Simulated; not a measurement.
# BiKH2, PBEsol: a self-consistent calculation at fixed positions

Program: an electronic-structure code (development build), plane waves with its own PAW datasets. The cell is a known structure type with other elements put in, then strained and with its atoms displaced. It was generated, and needn't be a real material.

## Input

Lengths are in Å, energies in eV and positions fractional. Keys for the starting density, mixing and convergence are left out.

```yaml
crystal:
  lattice:
    - [1.781801, 3.122725, 0.075607]
    - [-1.93186, 3.209361, 0.036524]
    - [0.119721, -1.995237, 6.732016]
  atoms:
    - { symbol: Bi, position: [0.041496, 0.95262, 0.00164], spin: 0.25 }
    - { symbol: K, position: [0.428539, 0.526533, 0.492974], spin: 0.25 }
    - { symbol: H, position: [0.764752, 0.701264, 0.21305], spin: 0.25 }
    - { symbol: H, position: [0.319893, 0.262193, 0.777835], spin: 0.25 }
kpoints:
  mp_grid: { grid: [6, 6, 3], shift: [0.5, 0.0, 0.0] }
magnetization:
  spin_polarized: true
scf:
  occupations: { method: fermi_dirac, width: 0.0545 }
hamiltonian:
  pseudopotentials: { kind: paw }
  xc: pbesol
basis:
  ecutwfc: 420
total_charge: -1.0
```

## Result

- Free energy: -13780.7393 eV per cell, -3445.1848 eV per atom (its zero depends on the PAW datasets)
- Energy extrapolated to zero smearing: -13780.7275 eV per cell
- Valence electrons: 27
- k-points at the start of the run: 54
- Spin: collinear, with every site's spin moment under 0.01 μB

Electrons near each atom are the smooth valence density's integral over a sphere (radii in Å: Bi 1.40, K 1.40, H 0.66). The spheres may overlap, only waves up to 11 Å⁻¹ are summed, and the values aren't ionic charges.

| Atom | Electrons |
|---|---|
| Bi 1 | 12.85 |
| K 2 | 7.95 |
| H 3 | 0.57 |
| H 4 | 0.57 |

Long-wave Fourier components of the smooth valence density, as its integral over the cell times exp(-iG·r), in electrons:

| h k l | d, Å | Re | Im |
|---|---|---|---|
| 0 0 1 | 6.765 | 5.68 | -0.46 |
| 0 0 2 | 3.382 | 12.8 | 0.22 |
| 0 1 0 | 3.226 | 2.58 | 3.33 |
| 1 0 0 | 3.116 | 2.97 | -4.31 |
| 0 1 -1 | 3.112 | 11.4 | 1.26 |
| 1 1 -1 | 3.107 | 3.37 | -0.87 |
| 1 1 0 | 3.050 | 11.5 | 1.92 |
| 1 0 -1 | 2.966 | 10.7 | 0.46 |
| 0 1 1 | 2.746 | 12.6 | 1.62 |
| 1 0 1 | 2.712 | 12.0 | 0.00 |
| 1 1 -2 | 2.642 | 12.3 | 0.98 |
| 0 1 -2 | 2.547 | 1.86 | 3.08 |
| 1 1 1 | 2.538 | 1.82 | -1.13 |
| 1 0 -2 | 2.439 | 1.93 | -2.80 |

This state isn't known to be the ground state.
